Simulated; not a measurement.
# NbF5Li2, a composed functional: a self-consistent calculation at fixed positions

Program: an electronic-structure code (development build), plane waves with its own PAW datasets. The cell is a crystal's, with a point defect. It was generated, and needn't be a real material.

## Input

Lengths are in Å, energies in eV and positions fractional. Keys for the starting density, mixing and convergence are left out.

```yaml
crystal:
  lattice:
    - [2.485778, 4.433197, 0.082218]
    - [-2.406652, 4.387514, 0.148461]
    - [-0.061623, 0.123893, 4.731005]
  atoms:
    - { symbol: Nb, position: [0.022862, 0.967593, 0.059452] }
    - { symbol: F, position: [0.411616, 0.628794, 0.309894] }
    - { symbol: F, position: [0.988872, 0.342065, 0.205751] }
    - { symbol: F, position: [0.690232, 0.958837, 0.249422] }
    - { symbol: F, position: [0.980587, 0.704756, 0.718799] }
    - { symbol: F, position: [0.63511, 0.353334, 0.792004] }
    - { symbol: Li, position: [0.339189, 0.327473, 0.490958] }
    - { symbol: Li, position: [0.645701, 0.690152, 0.467936] }
kpoints:
  mp_grid: { grid: [3, 3, 2], shift: [0, 0, 0] }
magnetization:
  spin_polarized: false
scf:
  occupations: { method: methfessel_paxton, width: 0.012 }
hamiltonian:
  pseudopotentials: { kind: paw }
  xc:
    exchange: pbe
    correlation: pbe
    exx: { coeff: 0.443, omega: 0.289 }
basis:
  ecutwfc: 420
```

## Result

The hybrid ran on the mesh above. Its free energy and density were then corrected to a 4×4×4 mesh, by adding the change that a PBE run showed between the two meshes.

- Free energy: -9011.5601 eV per cell, -1126.4450 eV per atom (its zero depends on the PAW datasets)
- Valence electrons: 54
- k-points at the start of the run: 10
- Spin: not polarised

Electrons near each atom are the smooth valence density's integral over a sphere (radii in Å: Nb 1.40, F 0.96, Li 1.40). The spheres may overlap, only waves up to 11 Å⁻¹ are summed, and the values aren't ionic charges.

| Atom | Electrons |
|---|---|
| Nb 1 | 11.33 |
| F 2 | 6.84 |
| F 3 | 6.80 |
| F 4 | 6.86 |
| F 5 | 6.76 |
| F 6 | 6.76 |
| Li 7 | 3.01 |
| Li 8 | 4.81 |

Long-wave Fourier components of the smooth valence density, as its integral over the cell times exp(-iG·r), in electrons:

| h k l | d, Å | Re | Im |
|---|---|---|---|
| 0 0 1 | 4.725 | 4.08 | -9.98 |
| 1 1 0 | 4.405 | 10.1 | 4.93 |
| 1 0 0 | 4.311 | 7.10 | 7.34 |
| 0 1 0 | 4.241 | -0.58 | 3.81 |
| 1 1 1 | 3.310 | 0.50 | 0.44 |
| 0 1 1 | 3.236 | 8.91 | -10.3 |
| 1 0 1 | 3.188 | 7.61 | 2.42 |
| 1 0 -1 | 3.182 | 12.0 | 0.48 |
| 1 1 -1 | 3.141 | 14.5 | -3.40 |
| 0 1 -1 | 3.082 | 7.09 | 2.09 |
| 2 1 0 | 2.539 | -6.70 | -2.92 |
| 1 2 0 | 2.497 | -6.31 | 5.79 |
| 1 -1 0 | 2.445 | 4.24 | 2.51 |
| 0 0 2 | 2.362 | -14.0 | -1.14 |

This state isn't known to be the ground state.
